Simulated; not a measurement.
# Sb2Li6, PBE: a self-consistent calculation at fixed positions

Program: an electronic-structure code (development build), plane waves with its own PAW datasets. The cell matches entry 1010289 of the Crystallography Open Database, at 1.037 times its volume per atom.

## Input

Lengths are in Å, energies in eV and positions fractional. Keys for the starting density, mixing and convergence are left out.

```yaml
crystal:
  lattice:
    - [4.75826, 0.0, 0.0]
    - [-2.37913, 4.120779, 0.0]
    - [0.0, 0.0, 8.410208]
  atoms:
    - { symbol: Sb, position: [0.3333, 0.6667, 0.25] }
    - { symbol: Sb, position: [0.6666, 0.3333, 0.75] }
    - { symbol: Li, position: [0.0, 0.0, 0.25] }
    - { symbol: Li, position: [0.0, 0.0, 0.75] }
    - { symbol: Li, position: [0.3333, 0.6667, 0.583] }
    - { symbol: Li, position: [0.6666, 0.3333, 0.083] }
    - { symbol: Li, position: [0.3333, 0.6667, 0.917] }
    - { symbol: Li, position: [0.6667, 0.3334, 0.417] }
kpoints:
  mp_grid: { grid: [5, 5, 2], shift: [0.0, 0.0, 0.0] }
magnetization:
  spin_polarized: false
scf:
  occupations: { method: gaussian, width: 0.0146 }
  lower_state_search: "off"
hamiltonian:
  pseudopotentials: { kind: paw }
  xc: pbe
basis:
  ecutwfc: 420
```

## Result

- Free energy: -14202.1831 eV per cell, -1775.2729 eV per atom (its zero depends on the PAW datasets)
- Energy extrapolated to zero smearing: -14202.1831 eV per cell
- Valence electrons: 48
- k-points at the start of the run: 26
- Spin: not polarised

Electrons near each atom are the smooth valence density's integral over a sphere (radii in Å: Sb 1.40, Li 1.40). The spheres may overlap, only waves up to 11 Å⁻¹ are summed, and the values aren't ionic charges.

| Atom | Electrons |
|---|---|
| Sb 1 | 13.23 |
| Sb 2 | 13.23 |
| Li 3 | 2.68 |
| Li 4 | 2.68 |
| Li 5 | 2.57 |
| Li 6 | 2.57 |
| Li 7 | 2.57 |
| Li 8 | 2.57 |

Long-wave Fourier components of the smooth valence density, as its integral over the cell times exp(-iG·r), in electrons:

| h k l | d, Å | Re | Im |
|---|---|---|---|
| 0 0 2 | 4.205 | -22.7 | 0.00 |
| 0 1 0 | 4.121 | -11.2 | 0.00 |
| 1 0 0 | 4.121 | -11.2 | 0.00 |
| 1 -1 0 | 4.121 | -11.2 | 0.00 |
| 0 1 1 | 3.700 | 14.6 | 0.00 |
| 0 1 -1 | 3.700 | -14.6 | 0.00 |
| 1 0 1 | 3.700 | -14.6 | -0.01 |
| 1 0 -1 | 3.700 | 14.6 | 0.00 |
| 1 -1 1 | 3.700 | 14.6 | 0.00 |
| 1 -1 -1 | 3.700 | -14.6 | 0.00 |
| 0 1 2 | 2.943 | 3.22 | 0.00 |
| 0 1 -2 | 2.943 | 3.22 | 0.00 |
| 1 0 2 | 2.943 | 3.22 | 0.00 |
| 1 0 -2 | 2.943 | 3.23 | 0.00 |

This state isn't known to be the ground state.
